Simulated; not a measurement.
# Tl3Se3As, a composed functional: a self-consistent calculation at fixed positions

Program: an electronic-structure code (development build), plane waves with its own PAW datasets. The cell is strained, with displaced atoms. It was generated, and needn't be a real material.

## Input

Lengths are in Å, energies in eV and positions fractional. Keys for the starting density, mixing and convergence are left out.

```yaml
crystal:
  lattice:
    - [4.50827, 2.803188, 2.399926]
    - [-4.701792, 2.986771, 2.5826]
    - [0.062226, -5.600434, 2.26289]
  atoms:
    - { symbol: Tl, position: [0.204325, 0.207439, 0.617272] }
    - { symbol: Tl, position: [0.596431, 0.206753, 0.177041] }
    - { symbol: Tl, position: [0.186417, 0.561305, 0.195525] }
    - { symbol: Se, position: [0.670089, 0.654715, 0.02654] }
    - { symbol: Se, position: [0.035017, 0.671938, 0.646642] }
    - { symbol: Se, position: [0.632113, 0.030551, 0.655726] }
    - { symbol: As, position: [0.736155, 0.77561, 0.740101] }
kpoints:
  mp_grid: { grid: [2, 2, 2], shift: [0, 0, 0] }
magnetization:
  spin_polarized: false
scf:
  occupations: { method: fermi_dirac }
hamiltonian:
  pseudopotentials: { kind: paw }
  xc: { exchange: pbe, correlation: pbe, exx: { coeff: 0.332 } }
basis:
  ecutwfc: 420
```

## Result

The hybrid ran on the mesh above. Its free energy and density were then corrected to a 4×3×4 mesh, by adding the change that a PBE run showed between the two meshes.

- Free energy: -55602.8847 eV per cell, -7943.2692 eV per atom (its zero depends on the PAW datasets)
- Valence electrons: 102
- k-points at the start of the run: 8
- Spin: not polarised

Electrons near each atom are the smooth valence density's integral over a sphere (radii in Å: Tl 1.40, Se 1.40, As 1.40). The spheres may overlap, only waves up to 11 Å⁻¹ are summed, and the values aren't ionic charges.

| Atom | Electrons |
|---|---|
| Tl 1 | 11.20 |
| Tl 2 | 11.19 |
| Tl 3 | 11.20 |
| Se 4 | 15.18 |
| Se 5 | 15.26 |
| Se 6 | 15.63 |
| As 7 | 15.23 |

Long-wave Fourier components of the smooth valence density, as the integral over the cell of the density times exp(-iG·r), in electrons:

| h k l | d, Å | Re | Im |
|---|---|---|---|
| 0 1 0 | 5.592 | -2.87 | 18.1 |
| 0 0 1 | 5.368 | -2.90 | 21.2 |
| 1 0 0 | 5.336 | -5.16 | 18.8 |
| 0 1 -1 | 4.899 | 1.37 | -8.64 |
| 1 0 -1 | 4.740 | -0.07 | 5.04 |
| 1 -1 0 | 4.600 | 1.18 | 0.41 |
| 1 1 -1 | 3.744 | 9.96 | 11.2 |
| 1 -1 -1 | 3.499 | 11.3 | -10.9 |
| 1 -1 1 | 3.487 | 9.55 | 10.3 |
| 1 1 0 | 3.391 | -29.4 | 22.6 |
| 0 1 1 | 3.302 | -26.6 | 20.9 |
| 1 0 1 | 3.242 | -22.7 | 17.5 |
| 0 2 -1 | 2.980 | -2.34 | 5.44 |
| 0 1 -2 | 2.878 | -7.40 | 0.80 |

This state isn't known to be the ground state.
